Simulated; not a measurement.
# RhTbC2, r2SCAN +U: a self-consistent calculation at fixed positions

Program: an electronic-structure code (development build), plane waves with its own PAW datasets. The cell is a known structure type with other elements put in, then strained and with its atoms displaced. It was generated, and needn't be a real material.

## Input

Lengths are in Å, energies in eV and positions fractional. Keys for the starting density, mixing and convergence are left out.

```yaml
crystal:
  lattice:
    - [-3.722614, 0.000327, -0.006874]
    - [0.006063, -2.370744, 3.178286]
    - [0.005647, 2.371201, 3.178627]
  atoms:
    - { symbol: Rh, position: [0.534535, 0.61444, 0.628165], spin: 1.0 }
    - { symbol: Tb, position: [0.006202, 0.972604, 0.986967], spin: -6.0 }
    - { symbol: C, position: [0.485479, 0.116676, 0.490909] }
    - { symbol: C, position: [0.521487, 0.435743, 0.153539] }
kpoints:
  mp_grid: { grid: [5, 5, 5], shift: [0.0, 0.5, 0.5] }
magnetization:
  spin_polarized: true
scf:
  occupations: { method: fermi_dirac }
hamiltonian:
  pseudopotentials: { kind: paw }
  xc: r2scan
  hubbard:
    projectors: all-electron-ortho-atomic
    sites: [{ species: Tb, l: f, u_eff: 7.26 }]
basis:
  ecutwfc: 500
```

## Result

- Free energy: -16876.0138 eV per cell, -4219.0034 eV per atom (its zero depends on the PAW datasets)
- Energy extrapolated to zero smearing: -16875.9927 eV per cell
- Valence electrons: 44
- k-points at the start of the run: 63
- Spin: collinear
- Total spin moment of the cell: about -6.1 μB

Electrons near each atom are the smooth valence density's integral over a sphere (radii in Å: Rh 1.40, Tb 1.40, C 1.06). The spheres may overlap, only waves up to 11 Å⁻¹ are summed, and the values aren't ionic charges. The spin moments are the program's own, from other spheres that don't overlap.

| Atom | Electrons | Spin moment, μB |
|---|---|---|
| Rh 1 | 16.88 | 0.03 |
| Tb 2 | 16.68 | -6.02 |
| C 3 | 4.00 | 0.01 |
| C 4 | 3.92 | 0.02 |

Eigenvalues of the Hubbard occupation matrices (spin up; spin down):

- Tb 2 4f: 0.00 0.00 0.00 0.00 0.01 0.01 1.00; 1.00 1.00 1.00 1.00 1.00 1.00 1.00

Long-wave Fourier components of the smooth valence density, as its integral over the cell times exp(-iG·r), in electrons:

| h k l | d, Å | Re | Im |
|---|---|---|---|
| 0 0 1 | 3.801 | 3.42 | 7.76 |
| 0 1 0 | 3.801 | 3.23 | 7.66 |
| 1 0 0 | 3.723 | -4.48 | 2.30 |
| 0 1 1 | 3.178 | 8.03 | -5.37 |
| 1 -1 0 | 2.663 | 18.9 | -0.05 |
| 1 0 -1 | 2.662 | 18.8 | 2.68 |
| 1 0 1 | 2.657 | 16.4 | -5.63 |
| 1 1 0 | 2.656 | 16.2 | -4.62 |
| 1 -1 -1 | 2.422 | 9.69 | -9.14 |
| 1 1 1 | 2.413 | 13.5 | 8.39 |
| 0 1 -1 | 2.371 | 16.1 | 1.08 |
| 1 -1 1 | 2.000 | 2.12 | 0.71 |
| 1 1 -1 | 2.000 | 2.39 | 1.62 |
| 0 1 2 | 1.935 | 12.0 | 7.36 |

This state isn't known to be the ground state. An open f shell has many self-consistent states, and a run often ends in a higher one.
